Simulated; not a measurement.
# Sb4Na4Ti4O2, PBE +U: a self-consistent calculation at fixed positions

Program: an electronic-structure code (development build), plane waves with its own PAW datasets. The cell is strained, with displaced atoms. It was generated, and needn't be a real material.

## Input

Lengths are in Å, energies in eV and positions fractional. Keys for the starting density, mixing and convergence are left out.

```yaml
crystal:
  lattice:
    - [-0.030825, 8.38386, 0.200656]
    - [4.327225, -0.015412, 0.001445]
    - [2.168438, -2.303694, -8.254603]
  atoms:
    - { symbol: Sb, position: [0.898824, 0.097342, 0.742828] }
    - { symbol: Sb, position: [0.425534, 0.106255, 0.780956] }
    - { symbol: Sb, position: [0.582246, 0.845602, 0.237275] }
    - { symbol: Sb, position: [0.061462, 0.830411, 0.239509] }
    - { symbol: Na, position: [0.865341, 0.296812, 0.361728] }
    - { symbol: Na, position: [0.324416, 0.322679, 0.391979] }
    - { symbol: Na, position: [0.660051, 0.652931, 0.659204] }
    - { symbol: Na, position: [0.173328, 0.697931, 0.638004] }
    - { symbol: Ti, position: [0.241713, 0.034289, 0.983456], spin: 1.0 }
    - { symbol: Ti, position: [0.759844, 0.020954, 0.012061], spin: 1.0 }
    - { symbol: Ti, position: [0.008576, 0.505796, 0.003777], spin: 1.0 }
    - { symbol: Ti, position: [0.517566, 0.473026, 0.019808], spin: 1.0 }
    - { symbol: O, position: [0.274607, 0.531406, 0.998379] }
    - { symbol: O, position: [0.766405, 0.501263, 0.012838] }
kpoints:
  mp_grid: { grid: [3, 4, 3], shift: [0.0, 0.5, 0.0] }
magnetization:
  spin_polarized: true
scf:
  occupations: { method: fermi_dirac }
  lower_state_search: full
hamiltonian:
  pseudopotentials: { kind: paw }
  xc: pbe
  hubbard:
    projectors: all-electron-ortho-atomic
    sites: [{ species: Ti, l: d, u: 4.41, j: 0.81 }]
total_charge: 2
basis:
  ecutwfc: 420
```

## Result

- Free energy: -43031.0500 eV per cell, -3073.6464 eV per atom (its zero depends on the PAW datasets)
- Energy extrapolated to zero smearing: -43030.9796 eV per cell
- Valence electrons: 154
- k-points at the start of the run: 18
- Spin: collinear
- Total spin moment of the cell: about 1.4 μB

Electrons near each atom are the smooth valence density's integral over a sphere (radii in Å: Sb 1.40, Na 1.40, Ti 1.40, O 0.95). The spheres may overlap, only waves up to 11 Å⁻¹ are summed, and the values aren't ionic charges. The spin moments are the program's own, from other spheres that don't overlap.

| Atom | Electrons | Spin moment, μB |
|---|---|---|
| Sb 1 | 13.14 | -0.01 |
| Sb 2 | 13.24 | -0.07 |
| Sb 3 | 13.18 | -0.08 |
| Sb 4 | 13.24 | 0.00 |
| Na 5 | 8.27 | 0.00 |
| Na 6 | 8.22 | 0.00 |
| Na 7 | 8.28 | 0.00 |
| Na 8 | 8.24 | -0.01 |
| Ti 9 | 10.75 | 0.79 |
| Ti 10 | 10.84 | 0.53 |
| Ti 11 | 10.77 | -0.72 |
| Ti 12 | 10.94 | 0.59 |
| O 13 | 5.67 | -0.01 |
| O 14 | 5.69 | -0.02 |

Long-wave Fourier components of the smooth valence density, as its integral over the cell times exp(-iG·r), in electrons:

| h k l | d, Å | Re | Im |
|---|---|---|---|
| 0 0 1 | 8.198 | 37.3 | -0.12 |
| 1 0 0 | 8.023 | 1.74 | 2.70 |
| 1 0 -1 | 6.809 | -4.49 | 5.38 |
| 1 0 1 | 5.047 | -0.65 | -1.27 |
| 0 1 0 | 4.185 | 7.18 | 1.81 |
| 0 1 1 | 4.183 | 11.5 | 5.37 |
| 1 0 -2 | 4.175 | -7.19 | -5.61 |
| 2 0 -1 | 4.106 | 17.5 | 5.55 |
| 0 0 2 | 4.099 | -2.36 | -2.34 |
| 2 0 0 | 4.012 | 0.54 | 2.69 |
| 1 -1 -1 | 3.839 | -4.62 | -4.28 |
| 1 1 0 | 3.817 | 2.06 | 3.55 |
| 1 -1 0 | 3.612 | 0.63 | 0.01 |
| 1 1 1 | 3.591 | -0.63 | 2.96 |

This state isn't known to be the ground state.
